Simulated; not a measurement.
# ScHf3Zn8, LDA: a self-consistent calculation at fixed positions

Program: an electronic-structure code (development build), plane waves with its own PAW datasets. The cell is a crystal's, with a point defect. It was generated, and needn't be a real material.

## Input

Lengths are in Å, energies in eV and positions fractional. Keys for the starting density, mixing and convergence are left out.

```yaml
crystal:
  lattice:
    - [-3.795837, 7.507434, 3.820251]
    - [3.621369, -0.017806, 3.681395]
    - [3.605887, 3.659903, -0.002323]
  atoms:
    - { symbol: Sc, position: [0.996828, 0.99077, 0.007562] }
    - { symbol: Hf, position: [0.504691, 0.502852, 0.993899] }
    - { symbol: Hf, position: [0.125573, 0.385513, 0.245954] }
    - { symbol: Hf, position: [0.626598, 0.881417, 0.239066] }
    - { symbol: Zn, position: [0.31523, 0.941078, 0.623272] }
    - { symbol: Zn, position: [0.814506, 0.436088, 0.621459] }
    - { symbol: Zn, position: [0.058683, 0.685297, 0.639174] }
    - { symbol: Zn, position: [0.561312, 0.191243, 0.634642] }
    - { symbol: Zn, position: [0.314278, 0.934499, 0.126986] }
    - { symbol: Zn, position: [0.816126, 0.435874, 0.122784] }
    - { symbol: Zn, position: [0.311863, 0.439222, 0.629991] }
    - { symbol: Zn, position: [0.811444, 0.938094, 0.633015] }
kpoints:
  mp_grid: { grid: [2, 4, 4], shift: [0.0, 0.5, 0.0] }
magnetization:
  spin_polarized: false
scf:
  occupations: { method: fermi_dirac, width: 0.0458 }
  lower_state_search: "off"
hamiltonian:
  pseudopotentials: { kind: paw }
  xc: lda
basis:
  ecutwfc: 420
```

## Result

- Free energy: -74492.2703 eV per cell, -6207.6892 eV per atom (its zero depends on the PAW datasets)
- Energy extrapolated to zero smearing: -74492.2183 eV per cell
- Valence electrons: 185
- k-points at the start of the run: 16
- Spin: not polarised

Electrons near each atom are the smooth valence density's integral over a sphere (radii in Å: Sc 1.40, Hf 1.40, Zn 1.40). The spheres may overlap, only waves up to 11 Å⁻¹ are summed, and the values aren't ionic charges.

| Atom | Electrons |
|---|---|
| Sc 1 | 9.58 |
| Hf 2 | 23.94 |
| Hf 3 | 23.90 |
| Hf 4 | 23.93 |
| Zn 5 | 11.49 |
| Zn 6 | 11.52 |
| Zn 7 | 11.49 |
| Zn 8 | 11.51 |
| Zn 9 | 11.50 |
| Zn 10 | 11.51 |
| Zn 11 | 11.50 |
| Zn 12 | 11.51 |

Long-wave Fourier components of the smooth valence density, as its integral over the cell times exp(-iG·r), in electrons:

| h k l | d, Å | Re | Im |
|---|---|---|---|
| 1 0 0 | 8.719 | -14.2 | 1.20 |
| 0 1 0 | 4.441 | -13.6 | 1.00 |
| 1 0 1 | 4.422 | -13.5 | 0.31 |
| 0 1 1 | 4.373 | -11.6 | 0.96 |
| 2 0 0 | 4.360 | 1.58 | -13.6 |
| 1 -1 0 | 4.253 | -1.45 | 13.5 |
| 0 0 1 | 4.228 | 4.30 | -11.8 |
| 1 1 1 | 4.224 | 0.03 | 15.2 |
| 1 1 0 | 3.716 | -12.8 | 2.08 |
| 2 0 1 | 3.710 | -11.5 | -1.80 |
| 1 -1 -1 | 3.656 | -13.0 | -0.92 |
| 2 1 1 | 3.407 | -11.5 | -0.28 |
| 2 -1 0 | 3.406 | -12.6 | 1.02 |
| 1 0 -1 | 3.390 | -11.7 | 2.23 |

This state isn't known to be the ground state.
